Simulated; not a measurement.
# SnTe, a composed functional: a self-consistent calculation at fixed positions

Program: an electronic-structure code (development build), plane waves with its own PAW datasets. The cell is strained, with displaced atoms. It was generated, and needn't be a real material.

## Input

Lengths are in Å, energies in eV and positions fractional. Keys for the starting density, mixing and convergence are left out.

```yaml
crystal:
  lattice:
    - [-0.013538, 3.172389, 3.185385]
    - [3.158866, -0.003245, 3.175092]
    - [3.151922, 3.155153, 0.003698]
  atoms:
    - { symbol: Sn, position: [0.028503, 0.962388, 0.034517] }
    - { symbol: Te, position: [0.552342, 0.485897, 0.439451] }
kpoints:
  mp_grid: { grid: [3, 3, 3], shift: [0, 0, 0] }
magnetization:
  spin_polarized: false
scf:
  occupations: { method: fermi_dirac }
hamiltonian:
  pseudopotentials: { kind: paw }
  xc:
    exchange: hjs_pbesol
    correlation: pbesol
    exx: { coeff: 0.306, omega: 0.276 }
basis:
  ecutwfc: 420
```

## Result

The hybrid ran on the mesh above. Its free energy and density were then corrected to a 5×5×5 mesh, by adding the change that a PBEsol run showed between the two meshes.

- Free energy: -12912.6221 eV per cell, -6456.3111 eV per atom (its zero depends on the PAW datasets)
- Valence electrons: 30
- k-points at the start of the run: 14
- Spin: not polarised

Electrons near each atom are the smooth valence density's integral over a sphere (radii in Å: Sn 1.40, Te 1.40). The spheres may overlap, only waves up to 11 Å⁻¹ are summed, and the values aren't ionic charges.

| Atom | Electrons |
|---|---|
| Sn 1 | 12.07 |
| Te 2 | 14.11 |

Long-wave Fourier components of the smooth valence density, as its integral over the cell times exp(-iG·r), in electrons:

| h k l | d, Å | Re | Im |
|---|---|---|---|
| 1 0 0 | 3.675 | -1.11 | 1.86 |
| 0 1 0 | 3.659 | -1.78 | 1.23 |
| 1 1 1 | 3.654 | -1.55 | -3.00 |
| 0 0 1 | 3.648 | -0.96 | -6.02 |
| 1 1 0 | 3.178 | 18.1 | -1.89 |
| 1 0 1 | 3.165 | 17.6 | -2.72 |
| 0 1 1 | 3.162 | 17.2 | 4.65 |
| 2 1 1 | 2.248 | 12.5 | -3.31 |
| 1 -1 0 | 2.244 | 11.9 | -5.24 |
| 1 0 -1 | 2.244 | 11.3 | -4.28 |
| 1 2 1 | 2.239 | 12.7 | 2.03 |
| 0 1 -1 | 2.238 | 12.0 | 0.64 |
| 1 1 2 | 2.230 | 11.5 | 1.22 |
| 2 1 0 | 1.919 | 0.19 | 2.40 |

This state isn't known to be the ground state.
